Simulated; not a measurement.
# Mn2Cl4, PBE: a self-consistent calculation at fixed positions

Program: an electronic-structure code (development build), plane waves with its own PAW datasets. The cell is a known structure type with other elements put in, at an estimated volume. It was generated, and needn't be a real material.

## Input

Lengths are in Å, energies in eV and positions fractional. Keys for the starting density, mixing and convergence are left out.

```yaml
crystal:
  lattice:
    - [0.0, 4.99013643, 0.0]
    - [4.99013643, 0.0, 0.0]
    - [2.49506821, 2.49506821, -6.19642952]
  atoms:
    - { symbol: Mn, position: [0.125, 0.875, 0.25], spin: 4.5, spin_axis: [0.27664, 0.67193, -0.68701] }
    - { symbol: Mn, position: [0.875, 0.125, 0.75], spin: 4.5, spin_axis: [-0.36882, 0.1582, 0.91594] }
    - { symbol: Cl, position: [0.9118, 0.6618, 0.6764] }
    - { symbol: Cl, position: [0.6618, 0.9118, 0.1764] }
    - { symbol: Cl, position: [0.0882, 0.3382, 0.3236] }
    - { symbol: Cl, position: [0.3382, 0.0882, 0.8236] }
kpoints:
  mp_grid: { grid: [4, 4, 3], shift: [0.5, 0.5, 0.5] }
magnetization:
  noncollinear: true
  spin_orbit: false
scf:
  occupations: { method: fermi_dirac, width: 0.1025 }
hamiltonian:
  pseudopotentials: { kind: paw }
  xc: pbe
basis:
  ecutwfc: 420
```

## Result

- Free energy: -12121.7658 eV per cell, -2020.2943 eV per atom (its zero depends on the PAW datasets)
- Energy extrapolated to zero smearing: -12121.7657 eV per cell
- Valence electrons: 58
- k-points at the start of the run: 16
- Spin: spinor wavefunctions
- Total spin moment of the cell: about (0.0, 0.0, 0.0) μB

Electrons near each atom are the smooth valence density's integral over a sphere (radii in Å: Mn 1.40, Cl 1.28). The spheres may overlap, only waves up to 11 Å⁻¹ are summed, and the values aren't ionic charges. The spin moments are the program's own, under a smooth weight round each atom that overlaps its neighbours', so an atom can show some of a neighbour's spin and they needn't add up to the total.

| Atom | Electrons | Spin moment (x, y, z), μB |
|---|---|---|
| Mn 1 | 13.80 | 1.50, 1.21, -3.73 |
| Mn 2 | 13.80 | -1.50, -1.19, 3.73 |
| Cl 3 | 6.24 | -0.02, -0.01, 0.05 |
| Cl 4 | 6.24 | 0.02, 0.02, -0.05 |
| Cl 5 | 6.24 | 0.02, 0.02, -0.05 |
| Cl 6 | 6.24 | -0.02, -0.01, 0.05 |

Long-wave Fourier components of the smooth valence density, as its integral over the cell times exp(-iG·r), in electrons:

| h k l | d, Å | Re | Im |
|---|---|---|---|
| 0 1 0 | 4.629 | 20.8 | 0.00 |
| 0 1 1 | 4.629 | 20.8 | 0.00 |
| 1 0 0 | 4.629 | 20.8 | 0.00 |
| 1 0 1 | 4.629 | -20.8 | 0.00 |
| 0 1 -1 | 3.182 | -8.04 | 0.00 |
| 1 0 -1 | 3.182 | 8.04 | 0.00 |
| 0 1 2 | 3.182 | -8.04 | 0.00 |
| 1 0 2 | 3.182 | -8.04 | 0.00 |
| 0 0 2 | 3.098 | -29.8 | 0.00 |
| 1 1 0 | 3.066 | 7.90 | 0.00 |
| 1 1 2 | 3.066 | -7.90 | 0.00 |
| 1 -1 1 | 3.066 | -7.90 | 0.00 |
| 1 -1 -1 | 3.066 | 7.90 | 0.00 |
| 0 2 1 | 2.495 | 28.5 | 0.00 |

This state isn't known to be the ground state.
